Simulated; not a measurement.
# Cs2AlZn, r2SCAN0: a self-consistent calculation at fixed positions

Program: an electronic-structure code (development build), plane waves with its own PAW datasets. The cell is a known structure type with other elements put in, then strained and with its atoms displaced. It was generated, and needn't be a real material.

## Input

Lengths are in Å, energies in eV and positions fractional. Keys for the starting density, mixing and convergence are left out.

```yaml
crystal:
  lattice:
    - [4.957266, -0.067573, -0.039607]
    - [-2.537153, 4.220183, -0.006597]
    - [-0.062721, -0.048275, 7.548767]
  atoms:
    - { symbol: Cs, position: [0.654981, 0.332779, 0.161121] }
    - { symbol: Cs, position: [0.318635, 0.665712, 0.61382] }
    - { symbol: Al, position: [0.356623, 0.673576, 0.009175] }
    - { symbol: Zn, position: [0.99568, 0.946401, 0.390102] }
kpoints:
  mp_grid: { grid: [3, 3, 1], shift: [0, 0, 0] }
magnetization:
  spin_polarized: false
scf:
  occupations: { method: fermi_dirac, width: 0.0418 }
hamiltonian:
  pseudopotentials: { kind: paw }
  xc: r2scan0
basis:
  ecutwfc: 500
```

## Result

The hybrid ran on the mesh above. Its free energy and density were then corrected to a 4×4×3 mesh, by adding the change that an r2SCAN run showed between the two meshes.

- Free energy: -15231.8033 eV per cell, -3807.9508 eV per atom (its zero depends on the PAW datasets)
- Valence electrons: 33
- k-points at the start of the run: 5
- Spin: not polarised

Electrons near each atom are the smooth valence density's integral over a sphere (radii in Å: Cs 1.40, Al 1.40, Zn 1.40). The spheres may overlap, only waves up to 11 Å⁻¹ are summed, and the values aren't ionic charges.

| Atom | Electrons |
|---|---|
| Cs 1 | 6.77 |
| Cs 2 | 6.71 |
| Al 3 | 1.83 |
| Zn 4 | 11.04 |

Long-wave Fourier components of the smooth valence density, as its integral over the cell times exp(-iG·r), in electrons:

| h k l | d, Å | Re | Im |
|---|---|---|---|
| 0 0 1 | 7.548 | -7.82 | -8.74 |
| 1 -1 0 | 4.317 | 3.96 | -2.08 |
| 1 0 0 | 4.213 | 4.39 | -1.18 |
| 0 1 0 | 4.185 | 3.95 | 4.51 |
| 0 0 2 | 3.774 | 1.44 | 1.03 |
| 1 -1 -1 | 3.760 | 0.87 | 4.07 |
| 1 -1 1 | 3.735 | -13.7 | -7.10 |
| 1 0 -1 | 3.712 | -13.2 | 8.88 |
| 0 1 -1 | 3.680 | -3.29 | -1.02 |
| 1 0 1 | 3.647 | -2.19 | -1.21 |
| 0 1 1 | 3.640 | -9.96 | -11.3 |
| 1 -1 -2 | 2.852 | -0.74 | -9.10 |
| 1 0 -2 | 2.840 | 2.66 | -12.0 |
| 1 -1 2 | 2.830 | 4.17 | 11.3 |

This state isn't known to be the ground state.
